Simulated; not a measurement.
# MnTi2S4, r2SCAN with spin-orbit coupling: a self-consistent calculation at fixed positions

Program: an electronic-structure code (development build), plane waves with its own PAW datasets. The cell is a known structure type with other elements put in, then strained and with its atoms displaced. It was generated, and needn't be a real material.

## Input

Lengths are in Å, energies in eV and positions fractional. Keys for the starting density, mixing and convergence are left out.

```yaml
crystal:
  lattice:
    - [-0.018146, 3.429789, -0.001448]
    - [5.950744, -0.031429, 0.032537]
    - [-3.00667, 1.733071, -6.089488]
  atoms:
    - { symbol: Mn, position: [0.018121, 0.004294, 0.00688], spin: 4.5, spin_axis: [-0.42898, 0.24727, -0.86882] }
    - { symbol: Ti, position: [0.225557, 0.743851, 0.505995], spin: 1, spin_axis: [-0.42898, 0.24727, -0.86882] }
    - { symbol: Ti, position: [0.77456, 0.222626, 0.478619], spin: 1, spin_axis: [-0.42898, 0.24727, -0.86882] }
    - { symbol: S, position: [0.352132, 0.954877, 0.268692] }
    - { symbol: S, position: [0.635004, 0.032903, 0.73776] }
    - { symbol: S, position: [0.840696, 0.457837, 0.261488] }
    - { symbol: S, position: [0.130807, 0.527807, 0.756782] }
kpoints:
  mp_grid: { grid: [6, 4, 3], shift: [0.5, 0.0, 0.5] }
magnetization:
  noncollinear: true
  spin_orbit: true
scf:
  occupations: { method: fermi_dirac }
hamiltonian:
  pseudopotentials: { kind: paw_fr }
  xc: r2scan
basis:
  ecutwfc: 500
```

## Result

- Free energy: -12542.0638 eV per cell, -1791.7234 eV per atom (its zero depends on the PAW datasets)
- Energy extrapolated to zero smearing: -12542.0191 eV per cell
- Valence electrons: 63
- k-points at the start of the run: 72
- Spin: spinor wavefunctions
- Total spin moment of the cell: about (-1.4, 0.8, -2.8) μB

Electrons near each atom are the smooth valence density's integral over a sphere (radii in Å: Mn 1.40, Ti 1.40, S 1.32). The spheres may overlap, only waves up to 11 Å⁻¹ are summed, and the values aren't ionic charges. The spin moments are the program's own, under a smooth weight round each atom that overlaps its neighbours', so an atom can show some of a neighbour's spin and they needn't add up to the total.

| Atom | Electrons | Spin moment (x, y, z), μB |
|---|---|---|
| Mn 1 | 14.10 | -1.66, 0.96, -3.36 |
| Ti 2 | 11.02 | 0.19, -0.11, 0.39 |
| Ti 3 | 11.09 | 0.20, -0.11, 0.40 |
| S 4 | 5.63 | -0.01, 0.01, -0.03 |
| S 5 | 5.54 | -0.02, 0.01, -0.04 |
| S 6 | 5.48 | -0.01, 0.01, -0.02 |
| S 7 | 5.35 | -0.02, 0.01, -0.04 |

Long-wave Fourier components of the smooth valence density, as its integral over the cell times exp(-iG·r), in electrons:

| h k l | d, Å | Re | Im |
|---|---|---|---|
| 0 0 1 | 6.072 | -8.20 | -1.51 |
| 0 1 -1 | 5.363 | 12.4 | 0.29 |
| 0 1 0 | 5.324 | 14.1 | -0.29 |
| 0 1 -2 | 3.361 | 9.54 | 1.16 |
| 0 1 1 | 3.333 | 8.05 | -1.12 |
| 1 0 1 | 3.301 | 10.1 | -1.73 |
| 1 0 0 | 3.300 | 13.1 | -1.04 |
| 0 0 2 | 3.036 | 13.9 | 1.34 |
| 1 -1 1 | 2.985 | 18.5 | -2.07 |
| 0 2 -1 | 2.975 | 19.4 | 1.62 |
| 1 1 0 | 2.958 | 20.1 | -0.43 |
| 1 -1 2 | 2.684 | 3.59 | -1.94 |
| 0 2 -2 | 2.681 | -10.4 | -2.33 |
| 1 -1 0 | 2.673 | -9.74 | 0.37 |

This state isn't known to be the ground state.
